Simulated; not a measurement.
# S8OFeCr4, PBE: a self-consistent calculation at fixed positions

Program: an electronic-structure code (development build), plane waves with its own PAW datasets. The cell is a known structure type with other elements put in, at an estimated volume. It was generated, and needn't be a real material.

## Input

Lengths are in Å, energies in eV and positions fractional. Keys for the starting density, mixing and convergence are left out.

```yaml
crystal:
  lattice:
    - [0.0, 4.923658, 4.923658]
    - [4.923658, 0.0, 4.923658]
    - [4.923658, 4.923658, 0.0]
  atoms:
    - { symbol: S, position: [0.6148, 0.6148, 0.6148] }
    - { symbol: S, position: [0.1556, 0.6148, 0.6148] }
    - { symbol: S, position: [0.6148, 0.6148, 0.1556] }
    - { symbol: S, position: [0.6148, 0.1556, 0.6148] }
    - { symbol: S, position: [0.1317, 0.1317, 0.1317] }
    - { symbol: S, position: [0.6049, 0.1317, 0.1317] }
    - { symbol: S, position: [0.1317, 0.1317, 0.6049] }
    - { symbol: S, position: [0.1317, 0.6049, 0.1317] }
    - { symbol: O, position: [0.75, 0.75, 0.75] }
    - { symbol: Fe, position: [0.0, 0.0, 0.0] }
    - { symbol: Cr, position: [0.3749, 0.3749, 0.3749] }
    - { symbol: Cr, position: [0.8753, 0.3749, 0.3749] }
    - { symbol: Cr, position: [0.3749, 0.3749, 0.8753] }
    - { symbol: Cr, position: [0.3749, 0.8753, 0.3749] }
kpoints:
  mp_grid: { grid: [3, 3, 3], shift: [0.0, 0.0, 0.0] }
magnetization:
  spin_polarized: false
scf:
  occupations: { method: fermi_dirac, width: 0.0112 }
  lower_state_search: "off"
hamiltonian:
  pseudopotentials: { kind: paw }
  xc: pbe
basis:
  ecutwfc: 420
```

## Result

- Free energy: -25775.6298 eV per cell, -1841.1164 eV per atom (its zero depends on the PAW datasets)
- Energy extrapolated to zero smearing: -25775.6212 eV per cell
- Valence electrons: 126
- k-points at the start of the run: 4
- Spin: not polarised

Electrons near each atom are the smooth valence density's integral over a sphere (radii in Å: S 1.32, O 0.95, Fe 1.40, Cr 1.40). The spheres may overlap, only waves up to 11 Å⁻¹ are summed, and the values aren't ionic charges.

| Atom | Electrons |
|---|---|
| S 1 | 5.29 |
| S 2 | 5.29 |
| S 3 | 5.29 |
| S 4 | 5.29 |
| S 5 | 5.46 |
| S 6 | 5.46 |
| S 7 | 5.46 |
| S 8 | 5.46 |
| O 9 | 5.31 |
| Fe 10 | 15.85 |
| Cr 11 | 13.54 |
| Cr 12 | 13.54 |
| Cr 13 | 13.54 |
| Cr 14 | 13.54 |

Long-wave Fourier components of the smooth valence density, as its integral over the cell times exp(-iG·r), in electrons:

| h k l | d, Å | Re | Im |
|---|---|---|---|
| 0 0 1 | 5.685 | -5.11 | -13.9 |
| 0 1 0 | 5.685 | -5.11 | -13.9 |
| 1 0 0 | 5.685 | -5.11 | -13.9 |
| 1 1 1 | 5.685 | -5.11 | 13.9 |
| 0 1 1 | 4.924 | 9.30 | 0.00 |
| 1 0 1 | 4.924 | 9.30 | 0.00 |
| 1 1 0 | 4.924 | 9.30 | 0.00 |
| 0 1 -1 | 3.482 | 17.3 | 0.00 |
| 1 0 -1 | 3.482 | 17.3 | 0.00 |
| 1 1 2 | 3.482 | 17.3 | 0.00 |
| 1 2 1 | 3.482 | 17.3 | 0.00 |
| 1 -1 0 | 3.482 | 17.3 | 0.00 |
| 2 1 1 | 3.482 | 17.3 | 0.00 |
| 0 1 2 | 2.969 | 23.9 | -17.2 |

This state isn't known to be the ground state.
